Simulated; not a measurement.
# S4SiHgC2, PBEsol: a self-consistent calculation at fixed positions

Program: an electronic-structure code (development build), plane waves with its own PAW datasets. The cell is a known structure type with other elements put in, then strained and with its atoms displaced. It was generated, and needn't be a real material.

## Input

Lengths are in Å, energies in eV and positions fractional. Keys for the starting density, mixing and convergence are left out.

```yaml
crystal:
  lattice:
    - [-0.007702, 5.19304, -0.09314]
    - [5.312666, -0.007702, 0.069831]
    - [2.585401, 2.68214, -4.994053]
  atoms:
    - { symbol: S, position: [0.391773, 0.405432, 0.725644] }
    - { symbol: S, position: [0.595221, 0.15476, 0.253901] }
    - { symbol: S, position: [0.839386, 0.857654, 0.759513] }
    - { symbol: S, position: [0.118652, 0.602457, 0.27006] }
    - { symbol: Si, position: [0.52034, 0.505289, 0.97056] }
    - { symbol: Hg, position: [0.985344, 0.988823, 0.00759] }
    - { symbol: C, position: [0.762536, 0.255604, 0.480801] }
    - { symbol: C, position: [0.241272, 0.746032, 0.496071] }
kpoints:
  mp_grid: { grid: [4, 4, 4], shift: [0.5, 0.5, 0.0] }
magnetization:
  spin_polarized: false
scf:
  occupations: { method: fermi_dirac, width: 0.1458 }
  lower_state_search: "off"
hamiltonian:
  pseudopotentials: { kind: paw }
  xc: pbesol
basis:
  ecutwfc: 420
```

## Result

- Free energy: -18312.6544 eV per cell, -2289.0818 eV per atom (its zero depends on the PAW datasets)
- Energy extrapolated to zero smearing: -18312.5094 eV per cell
- Valence electrons: 56
- k-points at the start of the run: 32
- Spin: not polarised

Electrons near each atom are the smooth valence density's integral over a sphere (radii in Å: S 1.32, Si 1.40, Hg 1.40, C 1.06). The spheres may overlap, only waves up to 11 Å⁻¹ are summed, and the values aren't ionic charges.

| Atom | Electrons |
|---|---|
| S 1 | 5.41 |
| S 2 | 5.45 |
| S 3 | 5.59 |
| S 4 | 5.41 |
| Si 5 | 4.04 |
| Hg 6 | 18.91 |
| C 7 | 3.30 |
| C 8 | 3.26 |

Long-wave Fourier components of the smooth valence density, as its integral over the cell times exp(-iG·r), in electrons:

| h k l | d, Å | Re | Im |
|---|---|---|---|
| 0 0 1 | 4.979 | 11.5 | -0.81 |
| 0 1 0 | 4.739 | 11.9 | 1.19 |
| 1 0 1 | 4.672 | 12.6 | 0.93 |
| 0 1 1 | 4.636 | 12.8 | 0.48 |
| 1 0 0 | 4.537 | 12.7 | 2.22 |
| 1 -1 0 | 3.716 | 10.8 | -0.05 |
| 1 1 1 | 3.708 | 10.6 | 1.03 |
| 1 -1 1 | 3.043 | 17.0 | 10.2 |
| 1 1 2 | 2.984 | 18.0 | -8.51 |
| 1 1 0 | 2.964 | 16.9 | 11.5 |
| 1 -1 -1 | 2.917 | 18.5 | -9.23 |
| 0 1 -1 | 2.849 | 13.0 | 1.71 |
| 1 0 2 | 2.843 | 11.4 | 0.41 |
| 0 1 2 | 2.782 | 11.2 | -0.19 |

This state isn't known to be the ground state.
